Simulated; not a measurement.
# Tl2KO2, a composed functional: a self-consistent calculation at fixed positions

Program: an electronic-structure code (development build), plane waves with its own PAW datasets. The cell is a crystal's, with a point defect. It was generated, and needn't be a real material.

## Input

Lengths are in Å, energies in eV and positions fractional. Keys for the starting density, mixing and convergence are left out.

```yaml
crystal:
  lattice:
    - [-0.024076, 3.693077, 0.042266]
    - [6.588171, -1.889325, -0.079142]
    - [1.878808, -0.082222, -6.047944]
  atoms:
    - { symbol: Tl, position: [0.348827, 0.719398, 0.859339] }
    - { symbol: Tl, position: [0.636263, 0.258328, 0.145622] }
    - { symbol: K, position: [0.839107, 0.736455, 0.374716] }
    - { symbol: O, position: [0.745436, 0.466566, 0.763098] }
    - { symbol: O, position: [0.25979, 0.533883, 0.224696] }
kpoints:
  mp_grid: { grid: [5, 3, 3], shift: [0.0, 0.0, 0.0] }
magnetization:
  spin_polarized: false
scf:
  occupations: { method: fermi_dirac }
  lower_state_search: "off"
hamiltonian:
  pseudopotentials: { kind: paw }
  xc: { exchange: r2scan, correlation: pbe }
basis:
  ecutwfc: 500
```

## Result

- Free energy: -25590.4883 eV per cell, -5118.0977 eV per atom (its zero depends on the PAW datasets)
- Energy extrapolated to zero smearing: -25590.4216 eV per cell
- Valence electrons: 47
- k-points at the start of the run: 23
- Spin: not polarised

Electrons near each atom are the smooth valence density's integral over a sphere (radii in Å: Tl 1.40, K 1.40, O 0.95). The spheres may overlap, only waves up to 11 Å⁻¹ are summed, and the values aren't ionic charges.

| Atom | Electrons |
|---|---|
| Tl 1 | 11.16 |
| Tl 2 | 11.14 |
| K 3 | 7.89 |
| O 4 | 5.45 |
| O 5 | 5.51 |

Long-wave Fourier components of the smooth valence density, as its integral over the cell times exp(-iG·r), in electrons:

| h k l | d, Å | Re | Im |
|---|---|---|---|
| 0 1 0 | 6.263 | -14.7 | 7.29 |
| 0 0 1 | 6.030 | 9.39 | -5.43 |
| 0 1 1 | 5.209 | -10.8 | -5.44 |
| 0 1 -1 | 3.803 | 4.75 | -3.41 |
| 1 -1 0 | 3.547 | -8.51 | -3.16 |
| 1 0 0 | 3.536 | -7.48 | 4.41 |
| 1 -1 -1 | 3.213 | -8.39 | 5.77 |
| 0 2 1 | 3.208 | -6.03 | 3.40 |
| 1 0 1 | 3.139 | -4.78 | -5.19 |
| 0 2 0 | 3.131 | -10.6 | -2.95 |
| 0 1 2 | 3.113 | -9.57 | -0.30 |
| 0 0 2 | 3.015 | -12.2 | 4.43 |
| 1 0 -1 | 2.968 | -9.77 | -2.47 |
| 1 -1 1 | 2.922 | -9.82 | 0.05 |

This state isn't known to be the ground state.
